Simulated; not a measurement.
# Sb2Mn2, a composed functional: a self-consistent calculation at fixed positions

Program: an electronic-structure code (development build), plane waves with its own PAW datasets. The cell is strained, with displaced atoms. It was generated, and needn't be a real material.

## Input

Lengths are in Å, energies in eV and positions fractional. Keys for the starting density, mixing and convergence are left out.

```yaml
crystal:
  lattice:
    - [4.141868, -0.018001, 0.013064]
    - [-2.086523, 3.593029, -0.008273]
    - [0.018271, -0.002811, 5.840044]
  atoms:
    - { symbol: Sb, position: [0.341431, 0.610397, 0.235392] }
    - { symbol: Sb, position: [0.676924, 0.278506, 0.755195] }
    - { symbol: Mn, position: [0.9575, 0.96852, 0.023318] }
    - { symbol: Mn, position: [0.895144, 0.923803, 0.479088] }
kpoints:
  mp_grid: { grid: [3, 3, 2], shift: [0, 0, 0] }
magnetization:
  spin_polarized: false
scf:
  occupations: { method: gaussian, width: 0.0175 }
hamiltonian:
  pseudopotentials: { kind: paw }
  xc: { preset: r2scan0, exx: 0.096 }
basis:
  ecutwfc: 500
```

## Result

The hybrid ran on the mesh above. Its free energy and density were then corrected to a 5×5×3 mesh, by adding the change that an r2SCAN run showed between the two meshes.

- Free energy: -20799.6551 eV per cell, -5199.9138 eV per atom (its zero depends on the PAW datasets)
- Valence electrons: 60
- k-points at the start of the run: 10
- Spin: not polarised

Electrons near each atom are the smooth valence density's integral over a sphere (radii in Å: Sb 1.40, Mn 1.40). The spheres may overlap, only waves up to 11 Å⁻¹ are summed, and the values aren't ionic charges.

| Atom | Electrons |
|---|---|
| Sb 1 | 13.21 |
| Sb 2 | 13.07 |
| Mn 3 | 14.45 |
| Mn 4 | 14.38 |

Long-wave Fourier components of the smooth valence density, as its integral over the cell times exp(-iG·r), in electrons:

| h k l | d, Å | Re | Im |
|---|---|---|---|
| 0 0 1 | 5.840 | 1.56 | -3.69 |
| 1 -1 0 | 3.600 | 13.4 | 7.02 |
| 0 1 0 | 3.584 | 11.8 | 4.05 |
| 1 0 0 | 3.573 | 10.1 | 10.7 |
| 1 -1 1 | 3.072 | 14.5 | -9.64 |
| 1 -1 -1 | 3.056 | -14.8 | 8.57 |
| 0 1 -1 | 3.056 | -15.2 | -5.07 |
| 1 0 1 | 3.054 | -12.9 | -5.81 |
| 0 1 1 | 3.053 | 15.7 | -0.06 |
| 1 0 -1 | 3.041 | 15.4 | -2.41 |
| 0 0 2 | 2.920 | 2.45 | -1.32 |
| 1 -1 2 | 2.274 | 23.5 | -0.94 |
| 1 0 2 | 2.266 | 18.6 | 6.46 |
| 0 1 -2 | 2.265 | 20.7 | 7.24 |

This state isn't known to be the ground state.
